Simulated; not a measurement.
# Y2Ga2Ti2, a composed functional: a self-consistent calculation at fixed positions

Program: an electronic-structure code (development build), plane waves with its own PAW datasets. The cell is a known structure type with other elements put in, at an estimated volume. It was generated, and needn't be a real material.

## Input

Lengths are in Å, energies in eV and positions fractional. Keys for the starting density, mixing and convergence are left out.

```yaml
crystal:
  lattice:
    - [4.110339, 0.0, 0.0]
    - [0.0, 4.110339, 0.0]
    - [0.0, 0.0, 7.745589]
  atoms:
    - { symbol: "Y", position: [0.25, 0.25, 0.658] }
    - { symbol: "Y", position: [0.75, 0.75, 0.342] }
    - { symbol: Ga, position: [0.25, 0.25, 0.257] }
    - { symbol: Ga, position: [0.75, 0.75, 0.743] }
    - { symbol: Ti, position: [0.75, 0.25, 0.0] }
    - { symbol: Ti, position: [0.25, 0.75, 0.0] }
kpoints:
  mp_grid: { grid: [5, 5, 3], shift: [0.5, 0.5, 0.0] }
magnetization:
  spin_polarized: false
scf:
  occupations: { method: fermi_dirac, width: 0.0758 }
  lower_state_search: "off"
hamiltonian:
  pseudopotentials: { kind: paw }
  xc: { exchange: r2scan, correlation: pbesol }
basis:
  ecutwfc: 500
```

## Result

- Free energy: -20342.3652 eV per cell, -3390.3942 eV per atom (its zero depends on the PAW datasets)
- Energy extrapolated to zero smearing: -20342.3187 eV per cell
- Valence electrons: 72
- k-points at the start of the run: 12
- Spin: not polarised

Electrons near each atom are the smooth valence density's integral over a sphere (radii in Å: Y 1.40, Ga 1.40, Ti 1.40). The spheres may overlap, only waves up to 11 Å⁻¹ are summed, and the values aren't ionic charges.

| Atom | Electrons |
|---|---|
| Y 1 | 8.83 |
| Y 2 | 8.83 |
| Ga 3 | 12.28 |
| Ga 4 | 12.28 |
| Ti 5 | 10.69 |
| Ti 6 | 10.69 |

Long-wave Fourier components of the smooth valence density, as its integral over the cell times exp(-iG·r), in electrons:

| h k l | d, Å | Re | Im |
|---|---|---|---|
| 0 0 1 | 7.746 | 10.5 | 0.00 |
| 0 0 2 | 3.873 | -8.99 | 0.00 |
| 0 1 1 | 3.631 | -9.49 | 0.00 |
| 0 1 -1 | 3.631 | 9.49 | 0.00 |
| 1 0 1 | 3.631 | -9.49 | 0.00 |
| 1 0 -1 | 3.631 | 9.49 | 0.00 |
| 1 1 0 | 2.906 | -14.1 | 0.00 |
| 1 -1 0 | 2.906 | 14.1 | 0.00 |
| 0 1 2 | 2.819 | -7.13 | 0.00 |
| 0 1 -2 | 2.819 | 7.13 | 0.00 |
| 1 0 2 | 2.819 | -7.13 | 0.00 |
| 1 0 -2 | 2.819 | 7.13 | 0.00 |
| 1 1 1 | 2.721 | 19.1 | 0.00 |
| 1 1 -1 | 2.721 | 19.1 | 0.00 |

This state isn't known to be the ground state.
